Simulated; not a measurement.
# Cl2N2Hf2, PBE with spin-orbit coupling: a self-consistent calculation at fixed positions

Program: an electronic-structure code (development build), plane waves with its own PAW datasets. The cell is a known structure type with other elements put in, then strained and with its atoms displaced. It was generated, and needn't be a real material.

## Input

Lengths are in Å, energies in eV and positions fractional. Keys for the starting density, mixing and convergence are left out.

```yaml
crystal:
  lattice:
    - [3.864353, -0.02205, -0.008428]
    - [-0.019074, 3.290806, 0.015335]
    - [-0.017696, 0.037226, 8.244238]
  atoms:
    - { symbol: Cl, position: [0.26955, 0.2215, 0.329449] }
    - { symbol: Cl, position: [0.742098, 0.756471, 0.660629] }
    - { symbol: "N", position: [0.229557, 0.282196, 0.96438] }
    - { symbol: "N", position: [0.755514, 0.741651, 0.028959] }
    - { symbol: Hf, position: [0.247113, 0.735445, 0.099128] }
    - { symbol: Hf, position: [0.722323, 0.263132, 0.885783] }
kpoints:
  mp_grid: { grid: [5, 6, 3], shift: [0.5, 0.0, 0.0] }
magnetization:
  noncollinear: true
  spin_orbit: true
scf:
  occupations: { method: fermi_dirac }
hamiltonian:
  pseudopotentials: { kind: paw_fr }
  xc: pbe
basis:
  ecutwfc: 420
```

## Result

- Free energy: -34416.1045 eV per cell, -5736.0174 eV per atom (its zero depends on the PAW datasets)
- Energy extrapolated to zero smearing: -34416.1045 eV per cell
- Valence electrons: 76
- k-points at the start of the run: 46
- Spin: spinor wavefunctions, with every site's spin moment under 0.01 μB

Electrons near each atom are the smooth valence density's integral over a sphere (radii in Å: Cl 1.28, N 1.02, Hf 1.40). The spheres may overlap, only waves up to 11 Å⁻¹ are summed, and the values aren't ionic charges.

| Atom | Electrons |
|---|---|
| Cl 1 | 6.31 |
| Cl 2 | 6.33 |
| N 3 | 5.40 |
| N 4 | 5.34 |
| Hf 5 | 24.99 |
| Hf 6 | 24.81 |

Long-wave Fourier components of the smooth valence density, as its integral over the cell times exp(-iG·r), in electrons:

| h k l | d, Å | Re | Im |
|---|---|---|---|
| 0 0 1 | 8.244 | 41.0 | 1.77 |
| 0 0 2 | 4.122 | 12.4 | 0.94 |
| 1 0 0 | 3.864 | -3.22 | -0.25 |
| 1 0 -1 | 3.505 | 27.9 | 0.47 |
| 1 0 1 | 3.493 | -30.3 | -3.49 |
| 0 1 0 | 3.291 | -3.29 | 0.13 |
| 0 1 1 | 3.066 | 13.2 | 0.30 |
| 0 1 -1 | 3.046 | -20.5 | 1.52 |
| 1 0 -2 | 2.825 | 24.5 | 0.51 |
| 1 0 2 | 2.813 | -23.5 | -5.84 |
| 0 0 3 | 2.748 | -2.21 | -1.06 |
| 0 1 2 | 2.583 | 35.6 | 3.45 |
| 0 1 -2 | 2.560 | -38.7 | 3.11 |
| 1 -1 0 | 2.520 | -19.1 | -2.58 |

This state isn't known to be the ground state.
